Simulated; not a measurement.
# Zr2Se2Ge2, LDA with spin-orbit coupling: a self-consistent calculation at fixed positions

Program: an electronic-structure code (development build), plane waves with its own PAW datasets. The cell is strained, with displaced atoms. It was generated, and needn't be a real material.

## Input

Lengths are in Å, energies in eV and positions fractional. Keys for the starting density, mixing and convergence are left out.

```yaml
crystal:
  lattice:
    - [3.662093, -0.000613, 0.001726]
    - [-0.000613, 3.658987, 9.3e-05]
    - [0.003853, 0.000208, 8.172548]
  atoms:
    - { symbol: Zr, position: [0.039231, 0.516661, 0.28191] }
    - { symbol: Zr, position: [0.523998, 0.039419, 0.743107] }
    - { symbol: Se, position: [0.019248, 0.481438, 0.624394] }
    - { symbol: Se, position: [0.558916, 0.024309, 0.378978] }
    - { symbol: Ge, position: [0.945338, 0.01873, 0.004425] }
    - { symbol: Ge, position: [0.476614, 0.511795, 0.032652] }
kpoints:
  mp_grid: { grid: [5, 5, 3], shift: [0.0, 0.5, 0.5] }
magnetization:
  noncollinear: true
  spin_orbit: true
scf:
  occupations: { method: fermi_dirac, width: 0.0136 }
hamiltonian:
  pseudopotentials: { kind: paw_fr }
  xc: lda
basis:
  ecutwfc: 420
```

## Result

- Free energy: -27361.3428 eV per cell, -4560.2238 eV per atom (its zero depends on the PAW datasets)
- Energy extrapolated to zero smearing: -27361.3427 eV per cell
- Valence electrons: 84
- k-points at the start of the run: 38
- Spin: spinor wavefunctions, with every site's spin moment under 0.01 μB

Electrons near each atom are the smooth valence density's integral over a sphere (radii in Å: Zr 1.40, Se 1.40, Ge 1.40). The spheres may overlap, only waves up to 11 Å⁻¹ are summed, and the values aren't ionic charges.

| Atom | Electrons |
|---|---|
| Zr 1 | 10.21 |
| Zr 2 | 10.11 |
| Se 3 | 15.25 |
| Se 4 | 15.26 |
| Ge 5 | 13.26 |
| Ge 6 | 13.26 |

Long-wave Fourier components of the smooth valence density, as its integral over the cell times exp(-iG·r), in electrons:

| h k l | d, Å | Re | Im |
|---|---|---|---|
| 0 0 1 | 8.172 | 1.90 | -2.62 |
| 0 0 2 | 4.086 | 7.07 | -2.71 |
| 1 0 0 | 3.662 | 0.12 | 4.31 |
| 0 1 0 | 3.659 | -0.32 | -4.78 |
| 1 0 1 | 3.343 | -0.53 | 4.74 |
| 1 0 -1 | 3.341 | -2.69 | -4.34 |
| 0 1 1 | 3.340 | 3.26 | 0.38 |
| 0 1 -1 | 3.340 | -1.12 | 3.06 |
| 1 0 2 | 2.728 | -4.44 | -11.7 |
| 0 1 2 | 2.726 | 1.14 | 21.2 |
| 1 0 -2 | 2.726 | 5.15 | 16.6 |
| 0 1 -2 | 2.726 | 0.67 | -20.7 |
| 0 0 3 | 2.724 | 33.8 | -7.28 |
| 1 -1 0 | 2.589 | -12.3 | 10.6 |

This state isn't known to be the ground state.
